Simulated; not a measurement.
# Se4Nd4, PBE: a self-consistent calculation at fixed positions

Program: an electronic-structure code (development build), plane waves with its own PAW datasets. The cell is strained, with displaced atoms. It was generated, and needn't be a real material.

## Input

Lengths are in Å, energies in eV and positions fractional. Keys for the starting density, mixing and convergence are left out.

```yaml
crystal:
  lattice:
    - [-2.922605, -0.069535, 2.964576]
    - [3.064829, -5.904967, 3.245869]
    - [3.057464, 5.758533, 2.960365]
  atoms:
    - { symbol: Se, position: [0.021979, 0.244502, 0.732634] }
    - { symbol: Se, position: [0.993016, 0.710055, 0.205996] }
    - { symbol: Se, position: [0.506004, 0.274669, 0.24747] }
    - { symbol: Se, position: [0.485793, 0.718992, 0.749083] }
    - { symbol: Nd, position: [0.900291, 0.984923, 0.989586] }
    - { symbol: Nd, position: [0.077545, 0.515008, 0.520364] }
    - { symbol: Nd, position: [0.475432, 0.024246, 0.518866] }
    - { symbol: Nd, position: [0.467544, 0.484359, 0.975039] }
kpoints:
  mp_grid: { grid: [4, 3, 3], shift: [0.0, 0.5, 0.5] }
magnetization:
  spin_polarized: false
scf:
  occupations: { method: fermi_dirac }
  lower_state_search: "off"
hamiltonian:
  pseudopotentials: { kind: paw }
  xc: pbe
basis:
  ecutwfc: 420
```

## Result

- Free energy: -51207.5714 eV per cell, -6400.9464 eV per atom (its zero depends on the PAW datasets)
- Energy extrapolated to zero smearing: -51206.3841 eV per cell
- Valence electrons: 120
- k-points at the start of the run: 19
- Spin: not polarised

Electrons near each atom are the smooth valence density's integral over a sphere (radii in Å: Se 1.40, Nd 1.40). The spheres may overlap, only waves up to 11 Å⁻¹ are summed, and the values aren't ionic charges.

| Atom | Electrons |
|---|---|
| Se 1 | 15.28 |
| Se 2 | 15.13 |
| Se 3 | 15.15 |
| Se 4 | 15.33 |
| Nd 5 | 11.55 |
| Nd 6 | 11.68 |
| Nd 7 | 11.57 |
| Nd 8 | 11.68 |

Long-wave Fourier components of the smooth valence density, as the integral over the cell of the density times exp(-iG·r), in electrons:

| h k l | d, Å | Re | Im |
|---|---|---|---|
| 0 1 0 | 7.096 | -8.48 | -1.30 |
| 0 0 1 | 6.867 | 2.59 | 6.02 |
| 0 1 -1 | 5.827 | -0.42 | 3.43 |
| 0 1 1 | 4.356 | -1.24 | 7.34 |
| 1 0 0 | 4.161 | -2.60 | -4.10 |
| 1 1 0 | 3.639 | -0.10 | 12.2 |
| 0 2 -1 | 3.594 | -5.15 | 3.27 |
| 1 0 -1 | 3.573 | -2.91 | 8.92 |
| 0 2 0 | 3.548 | -14.4 | -8.40 |
| 1 0 1 | 3.544 | 5.69 | 7.80 |
| 1 -1 0 | 3.542 | 2.14 | 5.59 |
| 0 1 -2 | 3.504 | 3.25 | 1.12 |
| 1 1 -1 | 3.441 | -18.3 | 4.85 |
| 0 0 2 | 3.433 | -15.7 | -9.75 |

This state isn't known to be the ground state. Spin polarisation was switched off, and a magnetic state may lie much lower.
